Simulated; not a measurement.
# Cd2Au2Se4Cs2, LDA: a self-consistent calculation at fixed positions

Program: an electronic-structure code (development build), plane waves with its own PAW datasets. The cell is a known structure type with other elements put in, at an estimated volume, with no exact symmetry. It was generated, and needn't be a real material.

## Input

Lengths are in Å, energies in eV and positions fractional. Keys for the starting density, mixing and convergence are left out.

```yaml
crystal:
  lattice:
    - [6.53080586, -0.09738295, 0.00652086]
    - [3.36935617, -7.07984228, -0.04234063]
    - [-0.00597919, -0.03917361, -6.00583446]
  atoms:
    - { symbol: Cd, position: [0.73021, 0.01925, 0.507615] }
    - { symbol: Cd, position: [0.252083, 0.97787, 0.515385] }
    - { symbol: Au, position: [0.523885, 0.970358, 0.995934] }
    - { symbol: Au, position: [0.018079, 0.011092, 0.995037] }
    - { symbol: Se, position: [0.630644, 0.776848, 0.706092] }
    - { symbol: Se, position: [0.896002, 0.228741, 0.693352] }
    - { symbol: Se, position: [0.386753, 0.232989, 0.281282] }
    - { symbol: Se, position: [0.100219, 0.780035, 0.273229] }
    - { symbol: Cs, position: [0.244665, 0.495784, 0.778595] }
    - { symbol: Cs, position: [0.743648, 0.479198, 0.254233] }
kpoints:
  mp_grid: { grid: [3, 3, 3], shift: [0.0, 0.0, 0.0] }
magnetization:
  spin_polarized: true
scf:
  occupations: { method: gaussian, width: 0.0411 }
hamiltonian:
  pseudopotentials: { kind: paw }
  xc: lda
basis:
  ecutwfc: 420
```

## Result

- Free energy: -74514.4716 eV per cell, -7451.4472 eV per atom (its zero depends on the PAW datasets)
- Energy extrapolated to zero smearing: -74514.4716 eV per cell
- Valence electrons: 160
- k-points at the start of the run: 14
- Spin: collinear, with every site's spin moment under 0.01 μB

Electrons near each atom are the smooth valence density's integral over a sphere (radii in Å: Cd 1.40, Au 1.40, Se 1.40, Cs 1.40). The spheres may overlap, only waves up to 11 Å⁻¹ are summed, and the values aren't ionic charges.

| Atom | Electrons |
|---|---|
| Cd 1 | 18.92 |
| Cd 2 | 18.86 |
| Au 3 | 18.00 |
| Au 4 | 18.00 |
| Se 5 | 15.39 |
| Se 6 | 15.25 |
| Se 7 | 15.09 |
| Se 8 | 15.19 |
| Cs 9 | 6.67 |
| Cs 10 | 6.70 |

Long-wave Fourier components of the smooth valence density, as its integral over the cell times exp(-iG·r), in electrons:

| h k l | d, Å | Re | Im |
|---|---|---|---|
| 0 1 0 | 7.028 | 65.3 | 0.92 |
| 0 0 1 | 6.005 | -15.0 | 2.32 |
| 1 1 0 | 5.989 | 0.80 | -1.78 |
| 1 0 0 | 5.855 | -0.06 | 1.85 |
| 0 1 1 | 4.595 | -6.17 | 6.44 |
| 0 1 -1 | 4.537 | -4.10 | -0.02 |
| 1 1 1 | 4.248 | 22.1 | -3.05 |
| 1 1 -1 | 4.234 | -26.2 | 2.53 |
| 1 0 -1 | 4.208 | 23.4 | -3.75 |
| 1 0 1 | 4.177 | -20.4 | -2.21 |
| 1 2 0 | 3.861 | 3.12 | -7.17 |
| 1 -1 0 | 3.754 | -2.56 | 2.89 |
| 0 2 0 | 3.514 | 15.9 | 7.39 |
| 2 1 0 | 3.264 | 48.5 | -10.7 |

This state isn't known to be the ground state.
